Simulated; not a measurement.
# AuPb2Cu, PBE: a self-consistent calculation at fixed positions

Program: an electronic-structure code (development build), plane waves with its own PAW datasets. The cell is a known structure type with other elements put in, then strained and with its atoms displaced. It was generated, and needn't be a real material.

## Input

Lengths are in Å, energies in eV and positions fractional. Keys for the starting density, mixing and convergence are left out.

```yaml
crystal:
  lattice:
    - [-0.078286, 3.475993, 3.534807]
    - [3.410643, -0.009062, 3.465582]
    - [3.394119, 3.390245, 0.007462]
  atoms:
    - { symbol: Au, position: [0.978713, 0.026155, 0.001132] }
    - { symbol: Pb, position: [0.256236, 0.255995, 0.243389] }
    - { symbol: Pb, position: [0.764382, 0.734357, 0.733349] }
    - { symbol: Cu, position: [0.529174, 0.492111, 0.463254] }
kpoints:
  mp_grid: { grid: [5, 5, 5], shift: [0.5, 0.0, 0.0] }
magnetization:
  spin_polarized: false
scf:
  occupations: { method: fermi_dirac }
  lower_state_search: "off"
hamiltonian:
  pseudopotentials: { kind: paw }
  xc: pbe
basis:
  ecutwfc: 420
```

## Result

- Free energy: -43586.4152 eV per cell, -10896.6038 eV per atom (its zero depends on the PAW datasets)
- Energy extrapolated to zero smearing: -43586.3952 eV per cell
- Valence electrons: 66
- k-points at the start of the run: 63
- Spin: not polarised

Electrons near each atom are the smooth valence density's integral over a sphere (radii in Å: Au 1.40, Pb 1.40, Cu 1.40). The spheres may overlap, only waves up to 11 Å⁻¹ are summed, and the values aren't ionic charges.

| Atom | Electrons |
|---|---|
| Au 1 | 17.88 |
| Pb 2 | 12.05 |
| Pb 3 | 12.06 |
| Cu 4 | 18.32 |

Long-wave Fourier components of the smooth valence density, as its integral over the cell times exp(-iG·r), in electrons:

| h k l | d, Å | Re | Im |
|---|---|---|---|
| 1 0 0 | 4.083 | -1.17 | 4.86 |
| 0 1 0 | 3.977 | -3.34 | -3.17 |
| 1 1 1 | 3.961 | -0.44 | -2.05 |
| 0 0 1 | 3.950 | -2.06 | -3.83 |
| 1 1 0 | 3.495 | 11.4 | -1.88 |
| 0 1 1 | 3.440 | 10.9 | 0.29 |
| 1 0 1 | 3.436 | 11.4 | 2.24 |
| 2 1 1 | 2.478 | 34.5 | -0.52 |
| 1 0 -1 | 2.473 | 33.2 | -5.58 |
| 1 -1 0 | 2.465 | 33.6 | -1.33 |
| 1 2 1 | 2.431 | 33.5 | 0.80 |
| 0 1 -1 | 2.424 | 33.5 | -4.32 |
| 1 1 2 | 2.399 | 32.6 | 5.01 |
| 2 1 0 | 2.130 | -3.45 | 4.50 |

This state isn't known to be the ground state.
